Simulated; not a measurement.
# Rb4Se6Ge2, PBE: a self-consistent calculation at fixed positions

Program: an electronic-structure code (development build), plane waves with its own PAW datasets. The cell is strained, with displaced atoms. It was generated, and needn't be a real material.

## Input

Lengths are in Å, energies in eV and positions fractional. Keys for the starting density, mixing and convergence are left out.

```yaml
crystal:
  lattice:
    - [0.045999, 7.223515, 0.029905]
    - [6.951751, -3.566987, -0.0284]
    - [-1.267517, 3.568838, -8.254845]
  atoms:
    - { symbol: Rb, position: [0.790621, 0.402432, 0.807373] }
    - { symbol: Rb, position: [0.206048, 0.554621, 0.164509] }
    - { symbol: Se, position: [0.092249, 0.828867, 0.558206] }
    - { symbol: Se, position: [0.890357, 0.162666, 0.405472] }
    - { symbol: Ge, position: [0.167995, 0.083575, 0.802299] }
    - { symbol: Ge, position: [0.826942, 0.980591, 0.231077] }
    - { symbol: Se, position: [0.266725, 0.021246, 0.00495] }
    - { symbol: Se, position: [0.732053, 0.985662, 0.97341] }
    - { symbol: Rb, position: [0.591308, 0.818634, 0.610673] }
    - { symbol: Rb, position: [0.398573, 0.177726, 0.363327] }
    - { symbol: Se, position: [0.265876, 0.357, 0.802854] }
    - { symbol: Se, position: [0.669566, 0.633572, 0.216017] }
kpoints:
  mp_grid: { grid: [3, 3, 2], shift: [0.5, 0.5, 0.0] }
magnetization:
  spin_polarized: false
scf:
  occupations: { method: fermi_dirac }
  lower_state_search: "off"
hamiltonian:
  pseudopotentials: { kind: paw }
  xc: pbe
basis:
  ecutwfc: 420
```

## Result

- Free energy: -54478.3825 eV per cell, -4539.8652 eV per atom (its zero depends on the PAW datasets)
- Energy extrapolated to zero smearing: -54478.3812 eV per cell
- Valence electrons: 160
- k-points at the start of the run: 10
- Spin: not polarised

Electrons near each atom are the smooth valence density's integral over a sphere (radii in Å: Rb 1.40, Se 1.40, Ge 1.40). The spheres may overlap, only waves up to 11 Å⁻¹ are summed, and the values aren't ionic charges.

| Atom | Electrons |
|---|---|
| Rb 1 | 7.45 |
| Rb 2 | 7.47 |
| Se 3 | 14.96 |
| Se 4 | 15.75 |
| Ge 5 | 13.51 |
| Ge 6 | 13.78 |
| Se 7 | 14.94 |
| Se 8 | 14.88 |
| Rb 9 | 7.48 |
| Rb 10 | 7.49 |
| Se 11 | 15.57 |
| Se 12 | 14.99 |

Long-wave Fourier components of the smooth valence density, as its integral over the cell times exp(-iG·r), in electrons:

| h k l | d, Å | Re | Im |
|---|---|---|---|
| 0 0 1 | 8.272 | 13.0 | -2.43 |
| 0 1 0 | 6.893 | 42.0 | -7.10 |
| 1 0 0 | 6.157 | 15.7 | -0.64 |
| 1 -1 1 | 6.073 | 23.8 | 2.61 |
| 1 0 1 | 5.839 | 21.2 | -1.76 |
| 1 -1 0 | 5.822 | 33.6 | 9.45 |
| 0 1 -1 | 5.743 | -7.66 | -5.61 |
| 0 1 1 | 4.939 | 19.3 | -7.30 |
| 1 0 -1 | 4.358 | -45.4 | -8.79 |
| 1 -1 2 | 4.305 | -38.5 | -5.48 |
| 0 0 2 | 4.136 | -8.54 | 12.4 |
| 1 -1 -1 | 4.045 | -5.65 | 2.75 |
| 1 0 2 | 4.032 | 5.68 | -0.24 |
| 1 1 0 | 3.912 | 0.86 | -1.94 |

This state isn't known to be the ground state.
